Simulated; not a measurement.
# SeHf, a composed functional: a self-consistent calculation at fixed positions

Program: an electronic-structure code (development build), plane waves with its own PAW datasets. The system is an isolated atom, molecule or cluster in a periodic box.

## Input

Lengths are in Å, energies in eV and positions fractional. Keys for the starting density, mixing and convergence are left out.

```yaml
crystal:
  lattice:
    - [14.227227, 0.0, 0.0]
    - [0.0, 9.313017, 0.0]
    - [0.0, 0.0, 12.723723]
  atoms:
    - { symbol: Se, position: [0.216669, 0.882935, 0.225569] }
    - { symbol: Hf, position: [0.384999, 0.846349, 0.288587] }
kpoints:
  mp_grid: { grid: [1, 1, 1], shift: [0.0, 0.0, 0.0] }
magnetization:
  spin_polarized: false
scf:
  occupations: { method: fermi_dirac }
  lower_state_search: "off"
hamiltonian:
  pseudopotentials: { kind: paw }
  xc: { exchange: { rpw86: 0.84, slater: 0.16 }, correlation: pbe }
basis:
  ecutwfc: 420
```

## Result

- Free energy: -21202.3298 eV per cell, -10601.1649 eV per atom (its zero depends on the PAW datasets)
- Energy extrapolated to zero smearing: -21202.3231 eV per cell
- Valence electrons: 42
- k-points at the start of the run: 1
- Spin: not polarised

Electrons near each atom are the smooth valence density's integral over a sphere (radii in Å: Se 1.40, Hf 1.40). The spheres may overlap, only waves up to 11 Å⁻¹ are summed, and the values aren't ionic charges.

| Atom | Electrons |
|---|---|
| Se 1 | 14.84 |
| Hf 2 | 23.61 |

Long-wave Fourier components of the smooth valence density, as its integral over the cell times exp(-iG·r), in electrons:

| h k l | d, Å | Re | Im |
|---|---|---|---|
| 1 0 0 | 14.227 | -15.5 | -32.3 |
| 0 0 1 | 12.724 | -3.55 | -39.9 |
| 1 0 1 | 9.484 | -25.9 | 16.1 |
| 1 0 -1 | 9.484 | 35.6 | -13.0 |
| 0 1 0 | 9.313 | 25.3 | 30.4 |
| 1 1 0 | 7.792 | 15.1 | -32.5 |
| 1 -1 0 | 7.792 | -30.8 | -7.45 |
| 0 1 1 | 7.515 | 27.4 | -27.3 |
| 0 1 -1 | 7.515 | -30.4 | 21.0 |
| 2 0 0 | 7.114 | -10.9 | 17.3 |
| 1 1 1 | 6.645 | -29.8 | -10.3 |
| 1 1 -1 | 6.645 | 32.1 | 18.7 |
| 1 -1 1 | 6.645 | -3.01 | 26.0 |
| 1 -1 -1 | 6.645 | 11.5 | -32.5 |

This state isn't known to be the ground state.
